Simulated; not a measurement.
# Fe2O4, r2SCAN +U: a self-consistent calculation at fixed positions

Program: an electronic-structure code (development build), plane waves with its own PAW datasets. The cell is a known structure type with other elements put in, at an estimated volume. It was generated, and needn't be a real material.

## Input

Lengths are in Å, energies in eV and positions fractional. Keys for the starting density, mixing and convergence are left out.

```yaml
crystal:
  lattice:
    - [4.5976757, 0.0, 0.0]
    - [0.0, 4.5976757, 0.0]
    - [0.0, 0.0, 3.02228983]
  atoms:
    - { symbol: Fe, position: [0.0, 0.0, 0.0], spin: 4.0 }
    - { symbol: Fe, position: [0.5, 0.5, 0.5], spin: 4.0 }
    - { symbol: O, position: [0.304, 0.304, 0.0] }
    - { symbol: O, position: [0.696, 0.696, 0.0] }
    - { symbol: O, position: [0.804, 0.196, 0.5] }
    - { symbol: O, position: [0.196, 0.804, 0.5] }
kpoints:
  mp_grid: { grid: [4, 4, 6], shift: [0.0, 0.0, 0.5] }
magnetization:
  spin_polarized: true
scf:
  occupations: { method: fermi_dirac }
hamiltonian:
  pseudopotentials: { kind: paw }
  xc: r2scan
  hubbard:
    projectors: all-electron-ortho-atomic
    sites: [{ species: Fe, l: d, u_eff: 3.81 }]
basis:
  ecutwfc: 500
```

## Result

- Free energy: -11239.6410 eV per cell, -1873.2735 eV per atom (its zero depends on the PAW datasets)
- Energy extrapolated to zero smearing: -11239.6122 eV per cell
- Valence electrons: 56
- k-points at the start of the run: 18
- Spin: collinear
- Total spin moment of the cell: about 8.1 μB

Electrons near each atom are the smooth valence density's integral over a sphere (radii in Å: Fe 1.40, O 0.95). The spheres may overlap, only waves up to 11 Å⁻¹ are summed, and the values aren't ionic charges. The spin moments are the program's own, from other spheres that don't overlap.

| Atom | Electrons | Spin moment, μB |
|---|---|---|
| Fe 1 | 15.92 | 3.77 |
| Fe 2 | 15.92 | 3.77 |
| O 3 | 5.66 | -0.02 |
| O 4 | 5.66 | -0.02 |
| O 5 | 5.66 | -0.02 |
| O 6 | 5.66 | -0.02 |

Long-wave Fourier components of the smooth valence density, as its integral over the cell times exp(-iG·r), in electrons:

| h k l | d, Å | Re | Im |
|---|---|---|---|
| 1 1 0 | 3.251 | 25.0 | 0.00 |
| 1 -1 0 | 3.251 | 25.0 | 0.00 |
| 0 1 1 | 2.526 | 14.7 | 0.00 |
| 0 1 -1 | 2.526 | 14.7 | 0.00 |
| 1 0 1 | 2.526 | 14.7 | 0.00 |
| 1 0 -1 | 2.526 | 14.7 | 0.00 |
| 0 2 0 | 2.299 | 7.66 | 0.00 |
| 2 0 0 | 2.299 | 7.66 | 0.00 |
| 1 1 1 | 2.213 | -12.2 | 0.00 |
| 1 1 -1 | 2.213 | -12.2 | 0.00 |
| 1 -1 1 | 2.213 | 12.2 | 0.00 |
| 1 -1 -1 | 2.213 | 12.2 | 0.00 |
| 1 2 0 | 2.056 | 7.42 | 0.00 |
| 1 -2 0 | 2.056 | -7.42 | 0.00 |

This state isn't known to be the ground state.
